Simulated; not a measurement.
# Se4Lu4, PBEsol: a self-consistent calculation at fixed positions

Program: an electronic-structure code (development build), plane waves with its own PAW datasets. The cell is strained, with displaced atoms. It was generated, and needn't be a real material.

## Input

Lengths are in Å, energies in eV and positions fractional. Keys for the starting density, mixing and convergence are left out.

```yaml
crystal:
  lattice:
    - [-2.787559, -0.008916, 2.781401]
    - [2.74683, -5.451083, 2.758504]
    - [2.773262, 5.459683, 2.749273]
  atoms:
    - { symbol: Se, position: [0.003336, 0.248912, 0.742823] }
    - { symbol: Se, position: [0.987796, 0.738194, 0.249284] }
    - { symbol: Se, position: [0.532417, 0.265665, 0.242061] }
    - { symbol: Se, position: [0.516787, 0.763259, 0.746548] }
    - { symbol: Lu, position: [4.3e-05, 0.018403, 0.000847] }
    - { symbol: Lu, position: [0.008134, 0.494964, 0.49409] }
    - { symbol: Lu, position: [0.50809, 0.012962, 0.5122] }
    - { symbol: Lu, position: [0.475544, 0.501601, 0.993235] }
kpoints:
  mp_grid: { grid: [5, 3, 3], shift: [0.0, 0.0, 0.0] }
magnetization:
  spin_polarized: false
scf:
  occupations: { method: fermi_dirac }
  lower_state_search: "off"
hamiltonian:
  pseudopotentials: { kind: paw }
  xc: pbesol
basis:
  ecutwfc: 420
```

## Result

- Free energy: -80155.3957 eV per cell, -10019.4245 eV per atom (its zero depends on the PAW datasets)
- Energy extrapolated to zero smearing: -80155.3319 eV per cell
- Valence electrons: 164
- k-points at the start of the run: 23
- Spin: not polarised

Electrons near each atom are the smooth valence density's integral over a sphere (radii in Å: Se 1.40, Lu 1.40). The spheres may overlap, only waves up to 11 Å⁻¹ are summed, and the values aren't ionic charges.

| Atom | Electrons |
|---|---|
| Se 1 | 15.40 |
| Se 2 | 15.29 |
| Se 3 | 15.37 |
| Se 4 | 15.31 |
| Lu 5 | 23.03 |
| Lu 6 | 23.06 |
| Lu 7 | 23.05 |
| Lu 8 | 23.06 |

Long-wave Fourier components of the smooth valence density, as its integral over the cell times exp(-iG·r), in electrons:

| h k l | d, Å | Re | Im |
|---|---|---|---|
| 0 0 1 | 6.351 | -0.12 | 1.74 |
| 0 1 0 | 6.338 | -1.42 | -4.97 |
| 0 1 -1 | 5.455 | -0.29 | -5.28 |
| 1 0 0 | 3.938 | 0.53 | 1.58 |
| 0 1 1 | 3.899 | 0.05 | 4.49 |
| 1 0 -1 | 3.353 | -2.90 | 0.45 |
| 1 1 0 | 3.346 | -0.80 | 2.84 |
| 1 -1 0 | 3.344 | -0.92 | 6.11 |
| 1 0 1 | 3.340 | 1.67 | -5.84 |
| 0 1 -2 | 3.299 | 2.48 | 1.72 |
| 0 2 -1 | 3.293 | 0.94 | -3.88 |
| 1 1 -1 | 3.200 | 26.7 | 3.17 |
| 1 -1 1 | 3.186 | 25.3 | 4.35 |
| 0 0 2 | 3.175 | 25.6 | -2.84 |

This state isn't known to be the ground state.
